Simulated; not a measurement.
# O4Rb2Co2, a composed functional: a self-consistent calculation at fixed positions

Program: an electronic-structure code (development build), plane waves with its own PAW datasets. The cell is disordered. It was generated, and needn't be a real material.

## Input

Lengths are in Å, energies in eV and positions fractional. Keys for the starting density, mixing and convergence are left out.

```yaml
crystal:
  lattice:
    - [5.729826, -0.043803, -0.301895]
    - [-0.289268, 4.072878, 1.260349]
    - [-0.272353, 0.225434, 5.797352]
  atoms:
    - { symbol: O, position: [0.139759, 0.374744, 0.475614] }
    - { symbol: O, position: [0.16972, 0.970459, 0.495054] }
    - { symbol: Rb, position: [0.876991, 0.233126, 0.118628] }
    - { symbol: Rb, position: [0.605477, 0.893019, 0.669995] }
    - { symbol: Co, position: [0.391551, 0.37768, 0.217436] }
    - { symbol: Co, position: [0.296244, 0.949603, 0.03027] }
    - { symbol: O, position: [0.011008, 0.608275, 0.686775] }
    - { symbol: O, position: [0.879862, 0.585007, 0.415714] }
kpoints:
  mp_grid: { grid: [3, 5, 4], shift: [0.5, 0.0, 0.5] }
magnetization:
  spin_polarized: false
scf:
  occupations: { method: fermi_dirac, width: 0.1019 }
  lower_state_search: "off"
hamiltonian:
  pseudopotentials: { kind: paw }
  xc: { exchange: r2scan, correlation: pbesol }
basis:
  ecutwfc: 500
```

## Result

- Free energy: -19100.8978 eV per cell, -2387.6122 eV per atom (its zero depends on the PAW datasets)
- Energy extrapolated to zero smearing: -19100.7047 eV per cell
- Valence electrons: 76
- k-points at the start of the run: 30
- Spin: not polarised

Electrons near each atom are the smooth valence density's integral over a sphere (radii in Å: O 0.95, Rb 1.40, Co 1.39). The spheres may overlap, only waves up to 11 Å⁻¹ are summed, and the values aren't ionic charges.

| Atom | Electrons |
|---|---|
| O 1 | 5.41 |
| O 2 | 5.43 |
| Rb 3 | 7.59 |
| Rb 4 | 7.53 |
| Co 5 | 16.33 |
| Co 6 | 16.17 |
| O 7 | 5.41 |
| O 8 | 5.44 |

Long-wave Fourier components of the smooth valence density, as the integral over the cell of the density times exp(-iG·r), in electrons:

| h k l | d, Å | Re | Im |
|---|---|---|---|
| 1 0 0 | 5.699 | -1.27 | -21.1 |
| 0 0 1 | 5.458 | 2.20 | -15.4 |
| 1 0 -1 | 4.096 | -1.56 | -15.8 |
| 0 1 0 | 4.019 | 1.44 | -4.40 |
| 0 1 1 | 3.907 | -4.38 | 5.34 |
| 1 0 1 | 3.804 | -22.0 | -1.30 |
| 1 -1 -1 | 3.405 | -1.81 | 7.87 |
| 1 -1 0 | 3.383 | -1.68 | -10.5 |
| 1 1 0 | 3.194 | -8.50 | -4.06 |
| 1 1 1 | 3.066 | 16.2 | -17.0 |
| 2 0 0 | 2.849 | -5.35 | 15.1 |
| 0 1 -1 | 2.824 | 25.4 | -10.5 |
| 0 0 2 | 2.729 | 5.36 | -14.0 |
| 0 1 2 | 2.709 | 15.9 | 1.58 |

This state isn't known to be the ground state. Spin polarisation was switched off, and a magnetic state may lie much lower.
